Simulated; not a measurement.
# Ga10Pd2, a composed functional: a self-consistent calculation at fixed positions

Program: an electronic-structure code (development build), plane waves with its own PAW datasets. The cell is strained, with displaced atoms. It was generated, and needn't be a real material.

## Input

Lengths are in Å, energies in eV and positions fractional. Keys for the starting density, mixing and convergence are left out.

```yaml
crystal:
  lattice:
    - [-0.035944, 6.592972, -0.019766]
    - [6.44922, -0.035944, -0.013905]
    - [3.217424, 3.293846, -5.055767]
  atoms:
    - { symbol: Ga, position: [0.004637, 0.002742, 0.998547] }
    - { symbol: Ga, position: [0.509536, 0.508215, 0.993116] }
    - { symbol: Pd, position: [0.256669, 0.245418, 0.496967] }
    - { symbol: Pd, position: [0.759883, 0.753216, 0.497011] }
    - { symbol: Ga, position: [0.791788, 0.289663, 0.719456] }
    - { symbol: Ga, position: [0.290686, 0.491789, 0.722411] }
    - { symbol: Ga, position: [0.487516, 0.996805, 0.71601] }
    - { symbol: Ga, position: [0.990359, 0.791288, 0.717191] }
    - { symbol: Ga, position: [0.699007, 0.499095, 0.291385] }
    - { symbol: Ga, position: [0.21096, 0.708893, 0.276591] }
    - { symbol: Ga, position: [0.015392, 0.219614, 0.275806] }
    - { symbol: Ga, position: [0.519747, 0.017209, 0.274423] }
kpoints:
  mp_grid: { grid: [3, 4, 4], shift: [0.0, 0.0, 0.0] }
magnetization:
  spin_polarized: false
scf:
  occupations: { method: fermi_dirac }
  lower_state_search: "off"
hamiltonian:
  pseudopotentials: { kind: paw }
  xc: { exchange: r2scan, correlation: pbesol }
basis:
  ecutwfc: 500
```

## Result

- Free energy: -51943.8984 eV per cell, -4328.6582 eV per atom (its zero depends on the PAW datasets)
- Energy extrapolated to zero smearing: -51943.8422 eV per cell
- Valence electrons: 166
- k-points at the start of the run: 26
- Spin: not polarised

Electrons near each atom are the smooth valence density's integral over a sphere (radii in Å: Ga 1.40, Pd 1.40). The spheres may overlap, only waves up to 11 Å⁻¹ are summed, and the values aren't ionic charges.

| Atom | Electrons |
|---|---|
| Ga 1 | 12.01 |
| Ga 2 | 12.03 |
| Pd 3 | 17.54 |
| Pd 4 | 17.51 |
| Ga 5 | 11.88 |
| Ga 6 | 11.88 |
| Ga 7 | 11.90 |
| Ga 8 | 11.90 |
| Ga 9 | 11.90 |
| Ga 10 | 11.87 |
| Ga 11 | 11.89 |
| Ga 12 | 11.88 |

Long-wave Fourier components of the smooth valence density, as the integral over the cell of the density times exp(-iG·r), in electrons:

| h k l | d, Å | Re | Im |
|---|---|---|---|
| 1 0 1 | 5.532 | 0.17 | -0.34 |
| 1 0 0 | 5.502 | -0.36 | 0.19 |
| 0 1 1 | 5.443 | -1.00 | 0.64 |
| 0 1 0 | 5.421 | 0.09 | -1.45 |
| 0 0 1 | 5.039 | -25.2 | -0.05 |
| 1 -1 0 | 4.636 | 21.0 | -1.94 |
| 1 1 1 | 4.585 | 22.1 | -1.94 |
| 1 -1 1 | 3.413 | -0.73 | 2.90 |
| 1 -1 -1 | 3.410 | -2.43 | 2.02 |
| 1 1 2 | 3.404 | -1.19 | -0.89 |
| 1 1 0 | 3.379 | -0.49 | 1.05 |
| 2 0 1 | 3.296 | 17.7 | -3.26 |
| 0 2 1 | 3.224 | 21.9 | 0.24 |
| 1 0 2 | 3.000 | -0.66 | 0.01 |

This state isn't known to be the ground state.
